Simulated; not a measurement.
# Cu4Ag4B4, PBEsol with spin-orbit coupling: a self-consistent calculation at fixed positions

Program: an electronic-structure code (development build), plane waves with its own PAW datasets. The cell is a known structure type with other elements put in, at an estimated volume. It was generated, and needn't be a real material.

## Input

Lengths are in Å, energies in eV and positions fractional. Keys for the starting density, mixing and convergence are left out.

```yaml
crystal:
  lattice:
    - [3.702192, 0.0, 0.0]
    - [0.0, 6.035257, 0.0]
    - [0.0, 0.0, 7.247528]
  atoms:
    - { symbol: Cu, position: [0.0, 0.569, 0.72] }
    - { symbol: Cu, position: [0.0, 0.431, 0.22] }
    - { symbol: Cu, position: [0.5, 0.075, 0.738] }
    - { symbol: Cu, position: [0.5, 0.925, 0.238] }
    - { symbol: Ag, position: [0.0, 0.944, 0.5] }
    - { symbol: Ag, position: [0.0, 0.056, 0.0] }
    - { symbol: Ag, position: [0.5, 0.427, 0.9636] }
    - { symbol: Ag, position: [0.5, 0.573, 0.4636] }
    - { symbol: B, position: [0.0, 0.202, 0.712] }
    - { symbol: B, position: [0.0, 0.798, 0.212] }
    - { symbol: B, position: [0.5, 0.722, 0.768] }
    - { symbol: B, position: [0.5, 0.278, 0.268] }
kpoints:
  mp_grid: { grid: [5, 3, 3], shift: [0.0, 0.0, 0.5] }
magnetization:
  noncollinear: true
  spin_orbit: true
scf:
  occupations: { method: fermi_dirac }
hamiltonian:
  pseudopotentials: { kind: paw_fr }
  xc: pbesol
basis:
  ecutwfc: 420
```

## Result

- Free energy: -57055.6792 eV per cell, -4754.6399 eV per atom (its zero depends on the PAW datasets)
- Energy extrapolated to zero smearing: -57055.5758 eV per cell
- Valence electrons: 164
- k-points at the start of the run: 12
- Spin: spinor wavefunctions, with every site's spin moment under 0.01 μB

Electrons near each atom are the smooth valence density's integral over a sphere (radii in Å: Cu 1.40, Ag 1.40, B 1.15). The spheres may overlap, only waves up to 11 Å⁻¹ are summed, and the values aren't ionic charges.

| Atom | Electrons |
|---|---|
| Cu 1 | 18.83 |
| Cu 2 | 18.83 |
| Cu 3 | 19.02 |
| Cu 4 | 19.02 |
| Ag 5 | 18.28 |
| Ag 6 | 18.28 |
| Ag 7 | 18.23 |
| Ag 8 | 18.23 |
| B 9 | 2.72 |
| B 10 | 2.72 |
| B 11 | 2.55 |
| B 12 | 2.55 |

Long-wave Fourier components of the smooth valence density, as its integral over the cell times exp(-iG·r), in electrons:

| h k l | d, Å | Re | Im |
|---|---|---|---|
| 0 1 0 | 6.035 | 1.44 | 0.00 |
| 0 1 1 | 4.638 | 4.31 | -24.5 |
| 0 1 -1 | 4.638 | -4.31 | -24.5 |
| 1 0 0 | 3.702 | 0.03 | 0.00 |
| 0 0 2 | 3.624 | -12.6 | -4.52 |
| 1 1 0 | 3.156 | -4.22 | 0.00 |
| 1 -1 0 | 3.156 | -4.22 | 0.00 |
| 0 1 2 | 3.107 | 2.08 | -4.80 |
| 0 1 -2 | 3.107 | 2.08 | 4.80 |
| 0 2 0 | 3.018 | 65.9 | 0.00 |
| 1 1 1 | 2.893 | -22.5 | -0.81 |
| 1 1 -1 | 2.893 | 22.5 | -0.81 |
| 1 -1 1 | 2.893 | 22.5 | 0.81 |
| 1 -1 -1 | 2.893 | -22.5 | 0.81 |

This state isn't known to be the ground state.
